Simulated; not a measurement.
# Fe2Cl2, PBE with spin-orbit coupling: a self-consistent calculation at fixed positions

Program: an electronic-structure code (development build), plane waves with its own PAW datasets. The cell is a known structure type with other elements put in, at an estimated volume. It was generated, and needn't be a real material.

## Input

Lengths are in Å, energies in eV and positions fractional. Keys for the starting density, mixing and convergence are left out.

```yaml
crystal:
  lattice:
    - [3.816989, 0.0, 0.0]
    - [-1.908494, 3.30561, 0.0]
    - [0.0, 0.0, 6.267281]
  atoms:
    - { symbol: Fe, position: [0.33333, 0.66667, 0.0], spin: 4, spin_axis: [0.0, 0.0, 1.0] }
    - { symbol: Fe, position: [0.66666, 0.33333, 0.5], spin: 4, spin_axis: [0.0, 0.0, 1.0] }
    - { symbol: Cl, position: [0.33333, 0.66667, 0.385] }
    - { symbol: Cl, position: [0.66666, 0.33333, 0.885] }
kpoints:
  mp_grid: { grid: [5, 5, 3], shift: [0.0, 0.0, 0.0] }
magnetization:
  noncollinear: true
  spin_orbit: true
scf:
  occupations: { method: fermi_dirac }
hamiltonian:
  pseudopotentials: { kind: paw_fr }
  xc: pbe
basis:
  ecutwfc: 420
```

## Result

- Free energy: -11119.7150 eV per cell, -2779.9288 eV per atom (its zero depends on the PAW datasets)
- Energy extrapolated to zero smearing: -11119.6304 eV per cell
- Valence electrons: 46
- k-points at the start of the run: 10
- Spin: spinor wavefunctions
- Total spin moment of the cell: about (0.0, 0.0, 6.0) μB

Electrons near each atom are the smooth valence density's integral over a sphere (radii in Å: Fe 1.40, Cl 1.28). The spheres may overlap, only waves up to 11 Å⁻¹ are summed, and the values aren't ionic charges. The spin moments are the program's own, under a smooth weight round each atom that overlaps its neighbours', so an atom can show some of a neighbour's spin and they needn't add up to the total.

| Atom | Electrons | Spin moment (x, y, z), μB |
|---|---|---|
| Fe 1 | 15.47 | 0.00, 0.00, 2.70 |
| Fe 2 | 15.47 | 0.00, 0.00, 2.70 |
| Cl 3 | 6.40 | 0.00, 0.00, 0.17 |
| Cl 4 | 6.40 | 0.00, 0.00, 0.17 |

Long-wave Fourier components of the smooth valence density, as its integral over the cell times exp(-iG·r), in electrons:

| h k l | d, Å | Re | Im |
|---|---|---|---|
| 1 0 0 | 3.306 | -16.0 | 0.00 |
| 1 -1 0 | 3.306 | -16.0 | 0.00 |
| 0 1 0 | 3.306 | -16.0 | 0.00 |
| 0 0 2 | 3.134 | 24.3 | 7.31 |
| 0 1 1 | 2.924 | 3.83 | 15.2 |
| 0 1 -1 | 2.924 | -3.83 | 15.2 |
| 1 0 1 | 2.924 | -3.83 | -15.2 |
| 1 0 -1 | 2.924 | 3.83 | -15.2 |
| 1 -1 1 | 2.924 | 3.83 | 15.2 |
| 1 -1 -1 | 2.924 | -3.83 | 15.2 |
| 1 0 2 | 2.274 | -9.80 | -2.01 |
| 1 0 -2 | 2.274 | -9.80 | 2.01 |
| 1 -1 2 | 2.274 | -9.80 | -2.01 |
| 1 -1 -2 | 2.274 | -9.80 | 2.01 |

This state isn't known to be the ground state.
